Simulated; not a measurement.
# GdN, r2SCAN with spin-orbit coupling: a self-consistent calculation at fixed positions

Program: an electronic-structure code (development build), plane waves with its own PAW datasets. The cell matches entry 9008638 of the Crystallography Open Database, at 1.041 times its volume per atom.

## Input

Lengths are in Å, energies in eV and positions fractional. Keys for the starting density, mixing and convergence are left out.

```yaml
crystal:
  lattice:
    - [0.0, 2.533141, 2.533141]
    - [2.533141, 0.0, 2.533141]
    - [2.533141, 2.533141, 0.0]
  atoms:
    - { symbol: Gd, position: [0.0, 0.0, 0.0], spin: 7, spin_axis: [0.0, 0.70711, 0.70711] }
    - { symbol: "N", position: [0.5, 0.5, 0.5] }
kpoints:
  mp_grid: { grid: [6, 6, 6], shift: [0.0, 0.0, 0.0] }
magnetization:
  noncollinear: true
  spin_orbit: true
scf:
  occupations: { method: cold, width: 0.0289 }
hamiltonian:
  pseudopotentials: { kind: paw_fr }
  xc: r2scan
basis:
  ecutwfc: 500
```

## Result

- Free energy: -9715.6972 eV per cell, -4857.8486 eV per atom (its zero depends on the PAW datasets)
- Energy extrapolated to zero smearing: -9715.6972 eV per cell
- Valence electrons: 23
- k-points at the start of the run: 46
- Spin: spinor wavefunctions
- Total spin moment of the cell: about (0.0, 4.9, 4.9) μB

Electrons near each atom are the smooth valence density's integral over a sphere (radii in Å: Gd 1.40, N 1.02). The spheres may overlap, only waves up to 11 Å⁻¹ are summed, and the values aren't ionic charges. The spin moments are the program's own, under a smooth weight round each atom that overlaps its neighbours', so an atom can show some of a neighbour's spin and they needn't add up to the total.

| Atom | Electrons | Spin moment (x, y, z), μB |
|---|---|---|
| Gd 1 | 15.73 | 0.00, 4.74, 4.74 |
| N 2 | 4.80 | 0.00, -0.02, -0.02 |

Long-wave Fourier components of the smooth valence density, as its integral over the cell times exp(-iG·r), in electrons:

| h k l | d, Å | Re | Im |
|---|---|---|---|
| 0 1 0 | 2.925 | 6.73 | 0.00 |
| 1 0 0 | 2.925 | 6.73 | 0.00 |
| 0 0 1 | 2.925 | 6.73 | 0.00 |
| 1 1 1 | 2.925 | 6.73 | 0.00 |
| 0 1 1 | 2.533 | 11.9 | 0.00 |
| 1 0 1 | 2.533 | 11.9 | 0.00 |
| 1 1 0 | 2.533 | 11.9 | 0.00 |
| 1 2 1 | 1.791 | 6.93 | 0.00 |
| 1 -1 0 | 1.791 | 6.93 | 0.00 |
| 2 1 1 | 1.791 | 6.93 | 0.00 |
| 0 1 -1 | 1.791 | 6.93 | 0.00 |
| 1 0 -1 | 1.791 | 6.93 | 0.00 |
| 1 1 2 | 1.791 | 6.93 | 0.00 |
| 0 2 1 | 1.528 | 2.78 | 0.00 |

This state isn't known to be the ground state.
